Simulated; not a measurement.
# Ni2V4Se8, PBE: a self-consistent calculation at fixed positions

Program: an electronic-structure code (development build), plane waves with its own PAW datasets. The cell is strained, with displaced atoms. It was generated, and needn't be a real material.

## Input

Lengths are in Å, energies in eV and positions fractional. Keys for the starting density, mixing and convergence are left out.

```yaml
crystal:
  lattice:
    - [2.942715, 5.31259, -0.231595]
    - [2.911728, -1.752405, -0.129178]
    - [0.869357, 0.173388, -11.618501]
  atoms:
    - { symbol: Ni, position: [0.9852, 0.01753, 0.996099] }
    - { symbol: Ni, position: [0.484183, 0.521126, 0.007733] }
    - { symbol: V, position: [0.483866, 0.442181, 0.746606] }
    - { symbol: V, position: [0.983364, 0.9394, 0.737467] }
    - { symbol: V, position: [0.027032, 0.072827, 0.261198] }
    - { symbol: V, position: [0.533279, 0.570004, 0.253225] }
    - { symbol: Se, position: [0.161686, 0.482365, 0.643889] }
    - { symbol: Se, position: [0.655868, 0.011722, 0.627094] }
    - { symbol: Se, position: [0.354431, 0.017655, 0.360491] }
    - { symbol: Se, position: [0.825996, 0.517462, 0.353407] }
    - { symbol: Se, position: [0.161876, 0.449035, 0.111368] }
    - { symbol: Se, position: [0.677751, 0.04207, 0.108188] }
    - { symbol: Se, position: [0.349754, 0.989432, 0.897356] }
    - { symbol: Se, position: [0.838532, 0.499149, 0.884659] }
kpoints:
  mp_grid: { grid: [3, 5, 2], shift: [0.0, 0.0, 0.0] }
magnetization:
  spin_polarized: false
scf:
  occupations: { method: fermi_dirac }
  lower_state_search: "off"
hamiltonian:
  pseudopotentials: { kind: paw }
  xc: pbe
basis:
  ecutwfc: 420
```

## Result

- Free energy: -67084.3122 eV per cell, -4791.7366 eV per atom (its zero depends on the PAW datasets)
- Energy extrapolated to zero smearing: -67084.0577 eV per cell
- Valence electrons: 216
- k-points at the start of the run: 16
- Spin: not polarised

Electrons near each atom are the smooth valence density's integral over a sphere (radii in Å: Ni 1.38, V 1.40, Se 1.40). The spheres may overlap, only waves up to 11 Å⁻¹ are summed, and the values aren't ionic charges.

| Atom | Electrons |
|---|---|
| Ni 1 | 18.18 |
| Ni 2 | 18.28 |
| V 3 | 12.50 |
| V 4 | 12.70 |
| V 5 | 12.76 |
| V 6 | 12.73 |
| Se 7 | 15.40 |
| Se 8 | 15.20 |
| Se 9 | 15.31 |
| Se 10 | 15.45 |
| Se 11 | 15.55 |
| Se 12 | 15.48 |
| Se 13 | 15.46 |
| Se 14 | 15.42 |

Long-wave Fourier components of the smooth valence density, as its integral over the cell times exp(-iG·r), in electrons:

| h k l | d, Å | Re | Im |
|---|---|---|---|
| 0 0 1 | 11.553 | 40.9 | -1.53 |
| 1 0 0 | 6.049 | -2.09 | 2.71 |
| 0 0 2 | 5.776 | -11.0 | -1.51 |
| 1 0 1 | 5.571 | 3.01 | 1.09 |
| 1 0 -1 | 5.169 | -0.70 | -2.55 |
| 1 0 2 | 4.381 | -3.92 | -1.51 |
| 1 0 -2 | 4.000 | -1.46 | 0.54 |
| 0 0 3 | 3.851 | 55.0 | 1.97 |
| 1 0 3 | 3.391 | -1.70 | -1.62 |
| 0 1 0 | 3.383 | 0.08 | -7.88 |
| 0 1 1 | 3.335 | -4.50 | -2.90 |
| 0 1 -1 | 3.164 | 1.81 | -2.68 |
| 1 0 -3 | 3.123 | 2.93 | -3.17 |
| 0 1 2 | 3.052 | -2.06 | 0.78 |

This state isn't known to be the ground state.
